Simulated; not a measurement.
# La4Pd2Ge6, a composed functional +U: a self-consistent calculation at fixed positions

Program: an electronic-structure code (development build), plane waves with its own PAW datasets. The cell is a known structure type with other elements put in, at an estimated volume. It was generated, and needn't be a real material.

## Input

Lengths are in Å, energies in eV and positions fractional. Keys for the starting density, mixing and convergence are left out.

```yaml
crystal:
  lattice:
    - [4.173102, 7.228022, 0.0]
    - [-4.173102, 7.228022, 0.0]
    - [0.0, 0.0, 4.373159]
  atoms:
    - { symbol: La, position: [0.5, 0.5, 0.0] }
    - { symbol: La, position: [0.5, 0.0, 0.0] }
    - { symbol: La, position: [0.0, 0.5, 0.0] }
    - { symbol: Pd, position: [0.3333, 0.3334, 0.5] }
    - { symbol: Pd, position: [0.6666, 0.6667, 0.5] }
    - { symbol: Ge, position: [0.16376, 0.16376, 0.5] }
    - { symbol: Ge, position: [0.83624, 0.32752, 0.5] }
    - { symbol: Ge, position: [0.67248, 0.16376, 0.5] }
    - { symbol: Ge, position: [0.83624, 0.83624, 0.5] }
    - { symbol: Ge, position: [0.16376, 0.67248, 0.5] }
    - { symbol: Ge, position: [0.32752, 0.83624, 0.5] }
    - { symbol: La, position: [0.0, 0.0, 0.0] }
kpoints:
  mp_grid: { grid: [3, 3, 4], shift: [0.0, 0.0, 0.0] }
magnetization:
  spin_polarized: false
scf:
  occupations: { method: fermi_dirac, width: 0.1145 }
  lower_state_search: "off"
hamiltonian:
  pseudopotentials: { kind: paw }
  xc: { exchange: { b88: 0.13, rpbe: 0.87 }, correlation: lda }
  hubbard:
    projectors: all-electron-ortho-atomic
    sites: [{ species: La, l: d, u_eff: 5.59 }]
basis:
  ecutwfc: 420
```

## Result

- Free energy: -65385.6813 eV per cell, -5448.8068 eV per atom (its zero depends on the PAW datasets)
- Energy extrapolated to zero smearing: -65385.5657 eV per cell
- Valence electrons: 164
- k-points at the start of the run: 12
- Spin: not polarised

Electrons near each atom are the smooth valence density's integral over a sphere (radii in Å: La 1.40, Pd 1.40, Ge 1.40). The spheres may overlap, only waves up to 11 Å⁻¹ are summed, and the values aren't ionic charges.

| Atom | Electrons |
|---|---|
| La 1 | 8.16 |
| La 2 | 8.16 |
| La 3 | 8.16 |
| Pd 4 | 17.65 |
| Pd 5 | 17.65 |
| Ge 6 | 13.48 |
| Ge 7 | 13.48 |
| Ge 8 | 13.48 |
| Ge 9 | 13.48 |
| Ge 10 | 13.48 |
| Ge 11 | 13.48 |
| La 12 | 8.23 |

Eigenvalues of the Hubbard occupation matrices (for one spin):

- La 1 5d: 0.07 0.12 0.17 0.18 0.27
- La 2 5d: 0.07 0.12 0.17 0.18 0.27
- La 3 5d: 0.07 0.12 0.17 0.18 0.27
- La 12 5d: 0.07 0.19 0.19 0.19 0.19

Long-wave Fourier components of the smooth valence density, as its integral over the cell times exp(-iG·r), in electrons:

| h k l | d, Å | Re | Im |
|---|---|---|---|
| 0 1 0 | 7.228 | -1.96 | 0.01 |
| 1 0 0 | 7.228 | -1.96 | -0.01 |
| 1 1 0 | 7.228 | -1.95 | 0.00 |
| 0 0 1 | 4.373 | -72.9 | 0.00 |
| 1 -1 0 | 4.173 | 5.80 | 0.02 |
| 1 2 0 | 4.173 | 5.80 | -0.01 |
| 2 1 0 | 4.173 | 5.80 | 0.01 |
| 0 1 1 | 3.742 | 1.40 | 0.00 |
| 0 1 -1 | 3.742 | 1.40 | 0.00 |
| 1 0 1 | 3.742 | 1.40 | 0.00 |
| 1 0 -1 | 3.742 | 1.40 | 0.00 |
| 1 1 1 | 3.742 | 1.40 | 0.00 |
| 1 1 -1 | 3.742 | 1.40 | 0.00 |
| 0 2 0 | 3.614 | -24.7 | 0.01 |

This state isn't known to be the ground state.
